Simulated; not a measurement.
# Sn7O16, r2SCAN: a self-consistent calculation at fixed positions

Program: an electronic-structure code (development build), plane waves with its own PAW datasets. The cell is a crystal's, with a point defect. It was generated, and needn't be a real material.

## Input

Lengths are in Å, energies in eV and positions fractional. Keys for the starting density, mixing and convergence are left out.

```yaml
crystal:
  lattice:
    - [4.69460709, 4.69460709, 0.0]
    - [-4.69460709, 4.69460709, 0.0]
    - [0.0, 0.0, 6.19688136]
  atoms:
    - { symbol: Sn, position: [0.0, 0.0, 0.5] }
    - { symbol: Sn, position: [0.5, 0.5, 0.0] }
    - { symbol: Sn, position: [0.5, 0.5, 0.5] }
    - { symbol: Sn, position: [0.5, 0.0, 0.25] }
    - { symbol: Sn, position: [0.5, 0.0, 0.75] }
    - { symbol: Sn, position: [0.0, 0.5, 0.25] }
    - { symbol: Sn, position: [0.0, 0.5, 0.75] }
    - { symbol: O, position: [0.323371616, 0.0, 0.0], spin: -0.34 }
    - { symbol: O, position: [0.304, 0.0, 0.5] }
    - { symbol: O, position: [0.804, 0.5, 0.0] }
    - { symbol: O, position: [0.804, 0.5, 0.5] }
    - { symbol: O, position: [0.676628384, 0.0, 0.0], spin: 0.34 }
    - { symbol: O, position: [0.696, 0.0, 0.5] }
    - { symbol: O, position: [0.196, 0.5, 0.0] }
    - { symbol: O, position: [0.196, 0.5, 0.5] }
    - { symbol: O, position: [0.5, 0.696, 0.25] }
    - { symbol: O, position: [0.5, 0.696, 0.75] }
    - { symbol: O, position: [0.0, 0.208459298, 0.265891961], spin: -0.34 }
    - { symbol: O, position: [0.0, 0.208459298, 0.734108039], spin: 0.34 }
    - { symbol: O, position: [0.5, 0.304, 0.25] }
    - { symbol: O, position: [0.5, 0.304, 0.75] }
    - { symbol: O, position: [0.0, 0.791540702, 0.265891961], spin: -0.34 }
    - { symbol: O, position: [0.0, 0.791540702, 0.734108039], spin: -0.34 }
kpoints:
  mp_grid: { grid: [3, 3, 3], shift: [0.0, 0.0, 0.5] }
magnetization:
  spin_polarized: true
scf:
  occupations: { method: fermi_dirac }
  lower_state_search: "off"
hamiltonian:
  pseudopotentials: { kind: paw }
  xc: r2scan
basis:
  ecutwfc: 500
total_charge: -3
```

## Result

- Free energy: -51330.8591 eV per cell, -2231.7765 eV per atom (its zero depends on the PAW datasets)
- Valence electrons: 197
- Spin: collinear
- Total spin moment of the cell: about -1.0 μB

Electrons near each atom are the smooth valence density's integral over a sphere (radii in Å: Sn 1.40, O 0.95). The spheres may overlap, only waves up to 11 Å⁻¹ are summed, and the values aren't ionic charges. The spin moments are the program's own, from other spheres that don't overlap.

| Atom | Electrons | Spin moment, μB |
|---|---|---|
| Sn 1 | 13.03 | 0.00 |
| Sn 2 | 13.00 | 0.00 |
| Sn 3 | 13.03 | 0.00 |
| Sn 4 | 13.21 | 0.00 |
| Sn 5 | 13.21 | 0.00 |
| Sn 6 | 13.23 | 0.00 |
| Sn 7 | 13.23 | 0.00 |
| O 8 | 5.79 | -0.28 |
| O 9 | 5.90 | 0.00 |
| O 10 | 5.90 | 0.00 |
| O 11 | 5.92 | -0.01 |
| O 12 | 5.79 | -0.28 |
| O 13 | 5.90 | 0.00 |
| O 14 | 5.90 | 0.00 |
| O 15 | 5.92 | -0.01 |
| O 16 | 5.91 | 0.00 |
| O 17 | 5.91 | 0.00 |
| O 18 | 5.81 | -0.09 |
| O 19 | 5.81 | -0.09 |
| O 20 | 5.91 | 0.00 |
| O 21 | 5.91 | 0.00 |
| O 22 | 5.81 | -0.09 |
| O 23 | 5.81 | -0.09 |

Long-wave Fourier components of the smooth valence density, as its integral over the cell times exp(-iG·r), in electrons:

| h k l | d, Å | Re | Im |
|---|---|---|---|
| 0 1 0 | 6.639 | -13.5 | 0.00 |
| 1 0 0 | 6.639 | -12.8 | 0.00 |
| 0 0 1 | 6.197 | -13.9 | 0.00 |
| 1 1 0 | 4.695 | -13.3 | 0.00 |
| 1 -1 0 | 4.695 | -13.3 | 0.00 |
| 0 1 1 | 4.530 | -10.8 | 0.00 |
| 0 1 -1 | 4.530 | -10.8 | 0.00 |
| 1 0 1 | 4.530 | -13.7 | 0.00 |
| 1 0 -1 | 4.530 | -13.7 | 0.00 |
| 1 1 1 | 3.742 | -11.0 | 0.00 |
| 1 1 -1 | 3.742 | -11.0 | 0.00 |
| 1 -1 1 | 3.742 | -11.0 | 0.00 |
| 1 -1 -1 | 3.742 | -11.0 | 0.00 |
| 0 2 0 | 3.320 | 67.0 | 0.00 |

This state isn't known to be the ground state.
